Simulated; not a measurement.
# Tl4Hg4, PBE: a self-consistent calculation at fixed positions

Program: an electronic-structure code (development build), plane waves with its own PAW datasets. The cell is strained, with displaced atoms. It was generated, and needn't be a real material.

## Input

Lengths are in Å, energies in eV and positions fractional. Keys for the starting density, mixing and convergence are left out.

```yaml
crystal:
  lattice:
    - [7.457002, 3.681684, -0.010874]
    - [0.043772, 7.275825, -0.076152]
    - [0.013601, -0.038076, 3.622884]
  atoms:
    - { symbol: Tl, position: [0.284838, 0.092572, 0.475115] }
    - { symbol: Tl, position: [0.25817, 0.644236, 0.471148] }
    - { symbol: Tl, position: [0.754087, 0.371494, 0.524763] }
    - { symbol: Tl, position: [0.724618, 0.917105, 0.538264] }
    - { symbol: Hg, position: [0.991433, 0.014386, 0.966395] }
    - { symbol: Hg, position: [0.987053, 0.507057, 0.009892] }
    - { symbol: Hg, position: [0.513717, 0.239689, 0.954796] }
    - { symbol: Hg, position: [0.507641, 0.725059, 0.96741] }
kpoints:
  mp_grid: { grid: [3, 3, 5], shift: [0.0, 0.0, 0.5] }
magnetization:
  spin_polarized: false
scf:
  occupations: { method: fermi_dirac }
  lower_state_search: "off"
hamiltonian:
  pseudopotentials: { kind: paw }
  xc: pbe
basis:
  ecutwfc: 420
```

## Result

- Free energy: -101029.1333 eV per cell, -12628.6417 eV per atom (its zero depends on the PAW datasets)
- Energy extrapolated to zero smearing: -101029.0776 eV per cell
- Valence electrons: 132
- k-points at the start of the run: 23
- Spin: not polarised

Electrons near each atom are the smooth valence density's integral over a sphere (radii in Å: Tl 1.40, Hg 1.40). The spheres may overlap, only waves up to 11 Å⁻¹ are summed, and the values aren't ionic charges.

| Atom | Electrons |
|---|---|
| Tl 1 | 11.28 |
| Tl 2 | 11.28 |
| Tl 3 | 11.33 |
| Tl 4 | 11.35 |
| Hg 5 | 18.59 |
| Hg 6 | 18.53 |
| Hg 7 | 18.67 |
| Hg 8 | 18.64 |

Long-wave Fourier components of the smooth valence density, as its integral over the cell times exp(-iG·r), in electrons:

| h k l | d, Å | Re | Im |
|---|---|---|---|
| 1 0 0 | 7.435 | -4.60 | 5.07 |
| 1 1 0 | 6.565 | 4.27 | -1.81 |
| 0 1 0 | 6.503 | 2.69 | -0.85 |
| 2 1 0 | 4.119 | -1.86 | -1.96 |
| 1 -1 0 | 4.073 | -6.27 | -0.01 |
| 2 0 0 | 3.717 | 25.2 | 2.25 |
| 1 2 0 | 3.637 | 24.8 | 6.12 |
| 0 0 1 | 3.622 | 23.7 | 9.51 |
| 2 2 0 | 3.283 | 1.41 | -2.60 |
| 1 0 1 | 3.266 | -2.50 | -0.91 |
| 0 2 0 | 3.252 | 5.12 | -9.61 |
| 1 0 -1 | 3.247 | 9.38 | 7.89 |
| 0 1 -1 | 3.195 | -5.96 | -4.44 |
| 1 1 -1 | 3.193 | 1.61 | -4.02 |

This state isn't known to be the ground state.
